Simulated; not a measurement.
# I4IrCuAg, PBE: a self-consistent calculation at fixed positions

Program: an electronic-structure code (development build), plane waves with its own PAW datasets. The cell is a crystal's, with a point defect. It was generated, and needn't be a real material.

## Input

Lengths are in Å, energies in eV and positions fractional. Keys for the starting density, mixing and convergence are left out.

```yaml
crystal:
  lattice:
    - [0.00681, 6.308407, -0.040074]
    - [6.378503, 0.00681, -0.021471]
    - [3.212815, 3.195234, -6.007673]
  atoms:
    - { symbol: I, position: [0.643263, 0.608304, 0.238548] }
    - { symbol: I, position: [0.349598, 0.825001, 0.757815] }
    - { symbol: I, position: [0.152544, 0.158626, 0.243497] }
    - { symbol: I, position: [0.893835, 0.359619, 0.753206] }
    - { symbol: Ir, position: [0.738795, 0.197962, 0.519113] }
    - { symbol: Cu, position: [0.488241, 0.501606, 0.027911] }
    - { symbol: Ag, position: [0.535611, 0.996582, 0.307457] }
kpoints:
  mp_grid: { grid: [3, 3, 3], shift: [0.0, 0.0, 0.0] }
magnetization:
  spin_polarized: false
scf:
  occupations: { method: fermi_dirac }
  lower_state_search: "off"
hamiltonian:
  pseudopotentials: { kind: paw }
  xc: pbe
basis:
  ecutwfc: 420
```

## Result

- Free energy: -56200.8597 eV per cell, -8028.6942 eV per atom (its zero depends on the PAW datasets)
- Energy extrapolated to zero smearing: -56200.7171 eV per cell
- Valence electrons: 123
- k-points at the start of the run: 14
- Spin: not polarised

Electrons near each atom are the smooth valence density's integral over a sphere (radii in Å: I 1.40, Ir 1.40, Cu 1.40, Ag 1.40). The spheres may overlap, only waves up to 11 Å⁻¹ are summed, and the values aren't ionic charges.

| Atom | Electrons |
|---|---|
| I 1 | 15.11 |
| I 2 | 15.09 |
| I 3 | 15.15 |
| I 4 | 15.00 |
| Ir 5 | 15.67 |
| Cu 6 | 18.51 |
| Ag 7 | 18.01 |

Long-wave Fourier components of the smooth valence density, as its integral over the cell times exp(-iG·r), in electrons:

| h k l | d, Å | Re | Im |
|---|---|---|---|
| 0 0 1 | 5.976 | -0.62 | -17.0 |
| 0 1 1 | 5.643 | -30.6 | 2.87 |
| 0 1 0 | 5.612 | -2.10 | -14.4 |
| 1 0 1 | 5.608 | -7.10 | 4.79 |
| 1 0 0 | 5.550 | -32.3 | 13.5 |
| 1 1 1 | 4.490 | 11.9 | 16.1 |
| 1 -1 0 | 4.480 | -11.1 | 11.0 |
| 1 1 2 | 3.614 | 33.3 | 31.1 |
| 1 -1 1 | 3.592 | 28.5 | -39.6 |
| 1 -1 -1 | 3.578 | 34.9 | 33.7 |
| 1 1 0 | 3.566 | 13.0 | -35.6 |
| 0 1 2 | 3.389 | -19.4 | 5.37 |
| 1 0 2 | 3.388 | -5.51 | 6.66 |
| 0 1 -1 | 3.369 | -21.4 | 19.8 |

This state isn't known to be the ground state.
